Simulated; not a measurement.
# HgAg2I4, PBE: a self-consistent calculation at fixed positions

Program: an electronic-structure code (development build), plane waves with its own PAW datasets. The cell is a known structure type with other elements put in, then strained and with its atoms displaced. It was generated, and needn't be a real material.

## Input

Lengths are in Å, energies in eV and positions fractional. Keys for the starting density, mixing and convergence are left out.

```yaml
crystal:
  lattice:
    - [6.204661, -0.022522, -0.125294]
    - [-0.022522, 6.267309, 0.054651]
    - [-0.126428, 0.055146, 6.313377]
  atoms:
    - { symbol: Hg, position: [0.036273, 0.05323, 0.029986] }
    - { symbol: Ag, position: [0.998078, 0.509045, 0.485418] }
    - { symbol: Ag, position: [0.50127, 0.997904, 0.481487] }
    - { symbol: I, position: [0.264213, 0.254576, 0.280762] }
    - { symbol: I, position: [0.256535, 0.749593, 0.752913] }
    - { symbol: I, position: [0.738967, 0.773758, 0.254266] }
    - { symbol: I, position: [0.696715, 0.246155, 0.719057] }
kpoints:
  mp_grid: { grid: [3, 3, 3], shift: [0.5, 0.5, 0.0] }
magnetization:
  spin_polarized: false
scf:
  occupations: { method: fermi_dirac, width: 0.0416 }
  lower_state_search: "off"
hamiltonian:
  pseudopotentials: { kind: paw }
  xc: pbe
basis:
  ecutwfc: 420
```

## Result

- Free energy: -59046.2971 eV per cell, -8435.1853 eV per atom (its zero depends on the PAW datasets)
- Energy extrapolated to zero smearing: -59046.2971 eV per cell
- Valence electrons: 126
- k-points at the start of the run: 14
- Spin: not polarised

Electrons near each atom are the smooth valence density's integral over a sphere (radii in Å: Hg 1.40, Ag 1.40, I 1.40). The spheres may overlap, only waves up to 11 Å⁻¹ are summed, and the values aren't ionic charges.

| Atom | Electrons |
|---|---|
| Hg 1 | 18.62 |
| Ag 2 | 18.08 |
| Ag 3 | 18.42 |
| I 4 | 15.31 |
| I 5 | 15.11 |
| I 6 | 15.18 |
| I 7 | 15.18 |

Long-wave Fourier components of the smooth valence density, as its integral over the cell times exp(-iG·r), in electrons:

| h k l | d, Å | Re | Im |
|---|---|---|---|
| 0 0 1 | 6.309 | -22.5 | -6.76 |
| 0 1 0 | 6.266 | 18.8 | -4.67 |
| 1 0 0 | 6.201 | 9.35 | -4.33 |
| 1 0 -1 | 4.514 | 15.5 | 0.92 |
| 0 1 1 | 4.485 | 13.6 | -5.75 |
| 1 -1 0 | 4.423 | -15.0 | -0.44 |
| 0 1 -1 | 4.408 | 15.4 | 3.23 |
| 1 1 0 | 4.393 | -18.2 | -1.14 |
| 1 0 1 | 4.336 | 16.4 | -9.43 |
| 1 -1 -1 | 3.693 | 36.8 | 48.6 |
| 1 1 -1 | 3.633 | 43.4 | -55.2 |
| 1 1 1 | 3.578 | 37.8 | 36.6 |
| 1 -1 1 | 3.554 | 46.1 | -41.6 |
| 0 0 2 | 3.154 | -2.90 | 1.54 |

This state isn't known to be the ground state.
